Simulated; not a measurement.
# Pt6Y2, PBE0: a self-consistent calculation at fixed positions

Program: an electronic-structure code (development build), plane waves with its own PAW datasets. The cell is strained, with displaced atoms. It was generated, and needn't be a real material.

## Input

Lengths are in Å, energies in eV and positions fractional. Keys for the starting density, mixing and convergence are left out.

```yaml
crystal:
  lattice:
    - [7.950368, -0.055341, 0.04073]
    - [-0.02767, 4.04686, 0.002291]
    - [0.020365, 0.002291, 4.029285]
  atoms:
    - { symbol: Pt, position: [0.003145, 0.474742, 0.522383] }
    - { symbol: Pt, position: [0.486278, 0.500977, 0.519908] }
    - { symbol: Pt, position: [0.262275, 0.98686, 0.486983] }
    - { symbol: Pt, position: [0.750065, 0.99945, 0.49547] }
    - { symbol: Pt, position: [0.259644, 0.504729, 0.007456] }
    - { symbol: Pt, position: [0.744915, 0.521248, 0.009924] }
    - { symbol: "Y", position: [0.9991, 0.990692, 0.984435] }
    - { symbol: "Y", position: [0.502431, 0.008014, 0.022073] }
kpoints:
  mp_grid: { grid: [1, 3, 3], shift: [0, 0, 0] }
magnetization:
  spin_polarized: false
scf:
  occupations: { method: fermi_dirac }
hamiltonian:
  pseudopotentials: { kind: paw }
  xc: pbe0
basis:
  ecutwfc: 420
```

## Result

The hybrid ran on the mesh above. Its free energy and density were then corrected to a 3×5×5 mesh, by adding the change that a PBE run showed between the two meshes.

- Free energy: -82844.1251 eV per cell, -10355.5156 eV per atom (its zero depends on the PAW datasets)
- Valence electrons: 130
- k-points at the start of the run: 5
- Spin: not polarised

Electrons near each atom are the smooth valence density's integral over a sphere (radii in Å: Pt 1.40, Y 1.40). The spheres may overlap, only waves up to 11 Å⁻¹ are summed, and the values aren't ionic charges.

| Atom | Electrons |
|---|---|
| Pt 1 | 17.13 |
| Pt 2 | 17.22 |
| Pt 3 | 17.21 |
| Pt 4 | 17.14 |
| Pt 5 | 17.20 |
| Pt 6 | 17.14 |
| Y 7 | 9.20 |
| Y 8 | 9.31 |

Long-wave Fourier components of the smooth valence density, as its integral over the cell times exp(-iG·r), in electrons:

| h k l | d, Å | Re | Im |
|---|---|---|---|
| 1 0 0 | 7.949 | -2.76 | -1.48 |
| 0 1 0 | 4.047 | -12.7 | 1.36 |
| 0 0 1 | 4.029 | -12.8 | 0.33 |
| 2 0 0 | 3.975 | -12.8 | 4.46 |
| 1 -1 0 | 3.627 | 0.63 | 3.17 |
| 1 0 1 | 3.609 | -0.52 | 3.25 |
| 1 1 0 | 3.586 | -0.08 | 0.08 |
| 1 0 -1 | 3.579 | 0.07 | -0.49 |
| 0 1 1 | 2.857 | -10.7 | -0.55 |
| 2 -1 0 | 2.855 | -10.4 | 3.66 |
| 0 1 -1 | 2.853 | -11.4 | 5.39 |
| 2 0 1 | 2.844 | -10.6 | 2.35 |
| 2 1 0 | 2.816 | -10.6 | -4.50 |
| 2 0 -1 | 2.815 | -10.4 | -7.15 |

This state isn't known to be the ground state.
